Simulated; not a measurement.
# Si4Pr2, r2SCAN: a self-consistent calculation at fixed positions

Program: an electronic-structure code (development build), plane waves with its own PAW datasets. The cell matches entry 1534310 of the Crystallography Open Database, at 1.004 times its volume per atom.

## Input

Lengths are in Å, energies in eV and positions fractional. Keys for the starting density, mixing and convergence are left out.

```yaml
crystal:
  lattice:
    - [0.0, 4.153018, 0.0]
    - [4.153018, 0.0, 0.0]
    - [2.076509, 2.076509, -6.843269]
  atoms:
    - { symbol: Si, position: [0.4167, 0.4167, 0.1666] }
    - { symbol: Si, position: [0.1667, 0.6667, 0.6666] }
    - { symbol: Si, position: [0.3333, 0.8333, 0.3334] }
    - { symbol: Si, position: [0.5833, 0.5833, 0.8334] }
    - { symbol: Pr, position: [0.0, 0.0, 0.0] }
    - { symbol: Pr, position: [0.75, 0.25, 0.5] }
kpoints:
  mp_grid: { grid: [5, 5, 3], shift: [0.5, 0.5, 0.5] }
magnetization:
  spin_polarized: false
scf:
  occupations: { method: fermi_dirac }
  lower_state_search: standard
hamiltonian:
  pseudopotentials: { kind: paw }
  xc: r2scan
basis:
  ecutwfc: 500
```

## Result

- Free energy: -16455.4223 eV per cell, -2742.5704 eV per atom (its zero depends on the PAW datasets)
- Energy extrapolated to zero smearing: -16455.1288 eV per cell
- Valence electrons: 42
- k-points at the start of the run: 24
- Spin: not polarised

Electrons near each atom are the smooth valence density's integral over a sphere (radii in Å: Si 1.40, Pr 1.40). The spheres may overlap, only waves up to 11 Å⁻¹ are summed, and the values aren't ionic charges.

| Atom | Electrons |
|---|---|
| Si 1 | 3.67 |
| Si 2 | 3.67 |
| Si 3 | 3.67 |
| Si 4 | 3.67 |
| Pr 5 | 10.46 |
| Pr 6 | 10.46 |

Long-wave Fourier components of the smooth valence density, as its integral over the cell times exp(-iG·r), in electrons:

| h k l | d, Å | Re | Im |
|---|---|---|---|
| 0 1 0 | 3.974 | 4.36 | -4.36 |
| 0 1 1 | 3.974 | 4.36 | 4.36 |
| 1 0 0 | 3.974 | 4.36 | 4.36 |
| 1 0 1 | 3.974 | 4.36 | -4.36 |
| 0 0 2 | 3.422 | 10.1 | 0.00 |
| 0 1 2 | 3.071 | 5.68 | -5.68 |
| 0 1 -1 | 3.071 | 5.68 | 5.68 |
| 1 0 2 | 3.071 | 5.68 | 5.68 |
| 1 0 -1 | 3.071 | 5.68 | -5.68 |
| 1 1 0 | 2.699 | 10.8 | 0.00 |
| 1 1 2 | 2.699 | 10.8 | 0.00 |
| 1 -1 1 | 2.699 | 10.8 | 0.00 |
| 1 -1 -1 | 2.699 | 10.8 | 0.00 |
| 0 1 3 | 2.285 | 3.87 | 3.87 |

This state isn't known to be the ground state.
